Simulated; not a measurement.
# O6PtNa2H6, r2SCAN: a self-consistent calculation at fixed positions

Program: an electronic-structure code (development build), plane waves with its own PAW datasets. The cell is disordered. It was generated, and needn't be a real material.

## Input

Lengths are in Å, energies in eV and positions fractional. Keys for the starting density, mixing and convergence are left out.

```yaml
crystal:
  lattice:
    - [4.101231, -1.042008, 0.698667]
    - [0.636211, 5.927544, 0.781254]
    - [-0.276626, 0.050413, 6.365034]
  atoms:
    - { symbol: O, position: [0.455946, 0.260978, 0.853669] }
    - { symbol: O, position: [0.001736, 0.055874, 0.433832] }
    - { symbol: O, position: [0.314505, 0.058671, 0.195884] }
    - { symbol: O, position: [0.257017, 0.579429, 0.993877] }
    - { symbol: O, position: [0.735121, 0.543636, 0.823587] }
    - { symbol: O, position: [0.956734, 0.077966, 0.729625] }
    - { symbol: Pt, position: [0.796856, 0.319203, 0.182925] }
    - { symbol: Na, position: [0.435125, 0.850658, 0.620332] }
    - { symbol: Na, position: [0.79045, 0.826159, 0.108856] }
    - { symbol: H, position: [0.146464, 0.491727, 0.506054] }
    - { symbol: H, position: [0.45315, 0.510767, 0.337391] }
    - { symbol: H, position: [0.771106, 0.239725, 0.530559] }
    - { symbol: H, position: [0.289832, 0.332381, 0.232549] }
    - { symbol: H, position: [0.052802, 0.694721, 0.410579] }
    - { symbol: H, position: [0.867607, 0.297846, 0.839728] }
kpoints:
  mp_grid: { grid: [4, 3, 3], shift: [0.0, 0.0, 0.0] }
magnetization:
  spin_polarized: false
scf:
  occupations: { method: fermi_dirac }
  lower_state_search: "off"
hamiltonian:
  pseudopotentials: { kind: paw }
  xc: r2scan
basis:
  ecutwfc: 500
```

## Result

- Free energy: -18994.1984 eV per cell, -1266.2799 eV per atom (its zero depends on the PAW datasets)
- Energy extrapolated to zero smearing: -18994.0944 eV per cell
- Valence electrons: 78
- k-points at the start of the run: 19
- Spin: not polarised

Electrons near each atom are the smooth valence density's integral over a sphere (radii in Å: O 0.95, Pt 1.40, Na 1.40, H 0.66). The spheres may overlap, only waves up to 11 Å⁻¹ are summed, and the values aren't ionic charges.

| Atom | Electrons |
|---|---|
| O 1 | 5.22 |
| O 2 | 5.32 |
| O 3 | 5.34 |
| O 4 | 5.30 |
| O 5 | 5.29 |
| O 6 | 5.35 |
| Pt 7 | 16.54 |
| Na 8 | 8.17 |
| Na 9 | 8.22 |
| H 10 | 0.46 |
| H 11 | 0.49 |
| H 12 | 0.41 |
| H 13 | 0.44 |
| H 14 | 0.47 |
| H 15 | 0.42 |

Long-wave Fourier components of the smooth valence density, as its integral over the cell times exp(-iG·r), in electrons:

| h k l | d, Å | Re | Im |
|---|---|---|---|
| 0 0 1 | 6.255 | 12.1 | -7.31 |
| 0 1 0 | 5.904 | 3.95 | -9.81 |
| 0 1 1 | 4.654 | -20.9 | -3.06 |
| 1 0 0 | 4.219 | 2.22 | 11.8 |
| 0 1 -1 | 4.006 | -3.93 | -3.37 |
| 1 0 1 | 3.744 | 5.63 | -0.22 |
| 1 -1 0 | 3.676 | -3.31 | -0.35 |
| 1 0 -1 | 3.295 | -8.42 | 14.5 |
| 1 1 0 | 3.232 | 8.64 | -10.4 |
| 1 -1 1 | 3.207 | -2.04 | -0.58 |
| 1 -1 -1 | 3.133 | 3.73 | -10.6 |
| 0 0 2 | 3.127 | -9.69 | -13.0 |
| 1 1 1 | 3.119 | -4.36 | 7.93 |
| 0 2 0 | 2.952 | -2.42 | 5.50 |

This state isn't known to be the ground state.
